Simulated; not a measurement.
# Ti3Pd, PBE: a self-consistent calculation at fixed positions

Program: an electronic-structure code (development build), plane waves with its own PAW datasets. The cell is a known structure type with other elements put in, at an estimated volume. It was generated, and needn't be a real material.

## Input

Lengths are in Å, energies in eV and positions fractional. Keys for the starting density, mixing and convergence are left out.

```yaml
crystal:
  lattice:
    - [4.103875, 0.0, 0.0]
    - [0.0, 4.103875, 0.0]
    - [0.0, 0.0, 4.103875]
  atoms:
    - { symbol: Ti, position: [0.0, 0.5, 0.5] }
    - { symbol: Ti, position: [0.5, 0.0, 0.5] }
    - { symbol: Ti, position: [0.5, 0.5, 0.0] }
    - { symbol: Pd, position: [0.0, 0.0, 0.0] }
kpoints:
  mp_grid: { grid: [5, 5, 5], shift: [0.5, 0.5, 0.5] }
magnetization:
  spin_polarized: false
scf:
  occupations: { method: methfessel_paxton, width: 0.0127 }
  lower_state_search: "off"
hamiltonian:
  pseudopotentials: { kind: paw }
  xc: pbe
basis:
  ecutwfc: 420
```

## Result

- Free energy: -14472.6897 eV per cell, -3618.1724 eV per atom (its zero depends on the PAW datasets)
- Energy extrapolated to zero smearing: -14472.6896 eV per cell
- Valence electrons: 54
- k-points at the start of the run: 10
- Spin: not polarised

Electrons near each atom are the smooth valence density's integral over a sphere (radii in Å: Ti 1.40, Pd 1.40). The spheres may overlap, only waves up to 11 Å⁻¹ are summed, and the values aren't ionic charges.

| Atom | Electrons |
|---|---|
| Ti 1 | 10.85 |
| Ti 2 | 10.85 |
| Ti 3 | 10.85 |
| Pd 4 | 17.36 |

Long-wave Fourier components of the smooth valence density, as its integral over the cell times exp(-iG·r), in electrons:

| h k l | d, Å | Re | Im |
|---|---|---|---|
| 0 0 1 | 4.104 | 5.15 | 0.00 |
| 0 1 0 | 4.104 | 5.15 | 0.00 |
| 1 0 0 | 4.104 | 5.15 | 0.00 |
| 0 1 1 | 2.902 | 4.30 | 0.00 |
| 0 1 -1 | 2.902 | 4.30 | 0.00 |
| 1 0 1 | 2.902 | 4.30 | 0.00 |
| 1 0 -1 | 2.902 | 4.30 | 0.00 |
| 1 1 0 | 2.902 | 4.30 | 0.00 |
| 1 -1 0 | 2.902 | 4.30 | 0.00 |
| 1 1 1 | 2.369 | 26.7 | 0.00 |
| 1 1 -1 | 2.369 | 26.7 | 0.00 |
| 1 -1 1 | 2.369 | 26.7 | 0.00 |
| 1 -1 -1 | 2.369 | 26.7 | 0.00 |
| 0 0 2 | 2.052 | 22.5 | 0.00 |

This state isn't known to be the ground state.
